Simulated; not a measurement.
# HgTiO3, ωPBEh: a self-consistent calculation at fixed positions

Program: an electronic-structure code (development build), plane waves with its own PAW datasets. The cell is a known structure type with other elements put in, at an estimated volume. It was generated, and needn't be a real material.

## Input

Lengths are in Å, energies in eV and positions fractional. Keys for the starting density, mixing and convergence are left out.

```yaml
crystal:
  lattice:
    - [3.77572244, 0.0, 0.0]
    - [0.0, 3.77572244, 0.0]
    - [0.0, 0.0, 3.95039689]
  atoms:
    - { symbol: Hg, position: [0.0, 0.0, 0.0], spin: 0.0 }
    - { symbol: Ti, position: [0.5, 0.5, 0.5325], spin: 1.0 }
    - { symbol: O, position: [0.5, 0.5, 0.096], spin: 0.0 }
    - { symbol: O, position: [0.5, 0.0, 0.596], spin: 0.0 }
    - { symbol: O, position: [0.0, 0.5, 0.596], spin: 0.0 }
kpoints:
  mp_grid: { grid: [3, 3, 3], shift: [0, 0, 0] }
magnetization:
  spin_polarized: true
scf:
  occupations: { method: gaussian, width: 0.0507 }
hamiltonian:
  pseudopotentials: { kind: paw }
  xc: wpbeh
basis:
  ecutwfc: 420
```

## Result

The hybrid ran on the mesh above. Its free energy and density were then corrected to a 5×5×5 mesh, by adding the change that a PBE run showed between the two meshes.

- Free energy: -18008.7134 eV per cell, -3601.7427 eV per atom (its zero depends on the PAW datasets)
- Valence electrons: 50
- k-points at the start of the run: 6
- Spin: collinear, with every site's spin moment under 0.01 μB

Electrons near each atom are the smooth valence density's integral over a sphere (radii in Å: Hg 1.40, Ti 1.40, O 0.95). The spheres may overlap, only waves up to 11 Å⁻¹ are summed, and the values aren't ionic charges.

| Atom | Electrons |
|---|---|
| Hg 1 | 18.24 |
| Ti 2 | 12.61 |
| O 3 | 5.78 |
| O 4 | 5.80 |
| O 5 | 5.80 |

Long-wave Fourier components of the smooth valence density, as its integral over the cell times exp(-iG·r), in electrons:

| h k l | d, Å | Re | Im |
|---|---|---|---|
| 0 0 1 | 3.950 | 2.23 | 4.67 |
| 0 1 0 | 3.776 | 1.14 | 0.00 |
| 1 0 0 | 3.776 | 1.14 | 0.00 |
| 0 1 1 | 2.729 | 14.5 | 1.12 |
| 0 1 -1 | 2.729 | 14.5 | -1.12 |
| 1 0 1 | 2.729 | 14.5 | 1.12 |
| 1 0 -1 | 2.729 | 14.5 | -1.12 |
| 1 1 0 | 2.670 | 13.5 | 0.00 |
| 1 -1 0 | 2.670 | 13.5 | 0.00 |
| 1 1 1 | 2.212 | 12.4 | -4.84 |
| 1 1 -1 | 2.212 | 12.4 | 4.84 |
| 1 -1 1 | 2.212 | 12.4 | -4.84 |
| 1 -1 -1 | 2.212 | 12.4 | 4.84 |
| 0 0 2 | 1.975 | 15.2 | -10.3 |

This state isn't known to be the ground state. A hybrid can settle in a wrong state on a partly filled d or f shell, so these values are doubtful.
